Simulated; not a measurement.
# Nd2Sb4Cu2, a composed functional: a self-consistent calculation at fixed positions

Program: an electronic-structure code (development build), plane waves with its own PAW datasets. The cell is a slab in vacuum. It was generated, and needn't be a real material.

## Input

Lengths are in Å, energies in eV and positions fractional. Keys for the starting density, mixing and convergence are left out.

```yaml
crystal:
  lattice:
    - [4.410109, 0.0, 0.0]
    - [0.538092, -11.030562, 0.0]
    - [0.0, 0.0, 14.585934]
  atoms:
    - { symbol: Nd, position: [0.308469, 0.138516, 0.182688] }
    - { symbol: Nd, position: [0.781299, 0.613342, 0.185264] }
    - { symbol: Sb, position: [0.267226, 0.634671, 0.032156] }
    - { symbol: Sb, position: [0.758408, 0.287932, 0.078775] }
    - { symbol: Sb, position: [0.277452, 0.433718, 0.110443] }
    - { symbol: Sb, position: [0.815568, 0.330102, 0.246673] }
    - { symbol: Cu, position: [0.317799, 0.82979, 0.253063] }
    - { symbol: Cu, position: [0.788911, 0.9245, 0.118203] }
kpoints:
  mp_grid: { grid: [4, 2, 1], shift: [0.5, 0.5, 0.0] }
magnetization:
  spin_polarized: false
scf:
  occupations: { method: methfessel_paxton, width: 0.2714 }
  lower_state_search: standard
hamiltonian:
  pseudopotentials: { kind: paw }
  xc: { exchange: r2scan, correlation: pbesol }
basis:
  ecutwfc: 500
```

## Result

- Free energy: -54005.4073 eV per cell, -6750.6759 eV per atom (its zero depends on the PAW datasets)
- Energy extrapolated to zero smearing: -54005.3478 eV per cell
- Valence electrons: 126
- k-points at the start of the run: 4
- Spin: not polarised

Electrons near each atom are the smooth valence density's integral over a sphere (radii in Å: Nd 1.40, Sb 1.40, Cu 1.40). The spheres may overlap, only waves up to 11 Å⁻¹ are summed, and the values aren't ionic charges.

| Atom | Electrons |
|---|---|
| Nd 1 | 11.51 |
| Nd 2 | 11.52 |
| Sb 3 | 13.23 |
| Sb 4 | 13.41 |
| Sb 5 | 13.39 |
| Sb 6 | 13.34 |
| Cu 7 | 18.09 |
| Cu 8 | 18.07 |

Long-wave Fourier components of the smooth valence density, as its integral over the cell times exp(-iG·r), in electrons:

| h k l | d, Å | Re | Im |
|---|---|---|---|
| 0 0 1 | 14.586 | 63.0 | -89.7 |
| 0 1 0 | 11.031 | -8.88 | 1.91 |
| 0 1 1 | 8.798 | -10.1 | -1.25 |
| 0 1 -1 | 8.798 | -10.9 | -0.76 |
| 0 0 2 | 7.293 | -23.8 | -65.4 |
| 0 1 2 | 6.083 | -17.5 | 1.45 |
| 0 1 -2 | 6.083 | -5.73 | -4.82 |
| 0 2 0 | 5.515 | -10.5 | 21.1 |
| 0 2 1 | 5.159 | 24.6 | 11.4 |
| 0 2 -1 | 5.159 | -19.2 | -7.82 |
| 0 0 3 | 4.862 | -24.4 | -7.17 |
| 0 1 3 | 4.449 | -17.4 | 12.5 |
| 0 1 -3 | 4.449 | -0.17 | 0.03 |
| 1 0 0 | 4.405 | -2.40 | 0.86 |

This state isn't known to be the ground state.
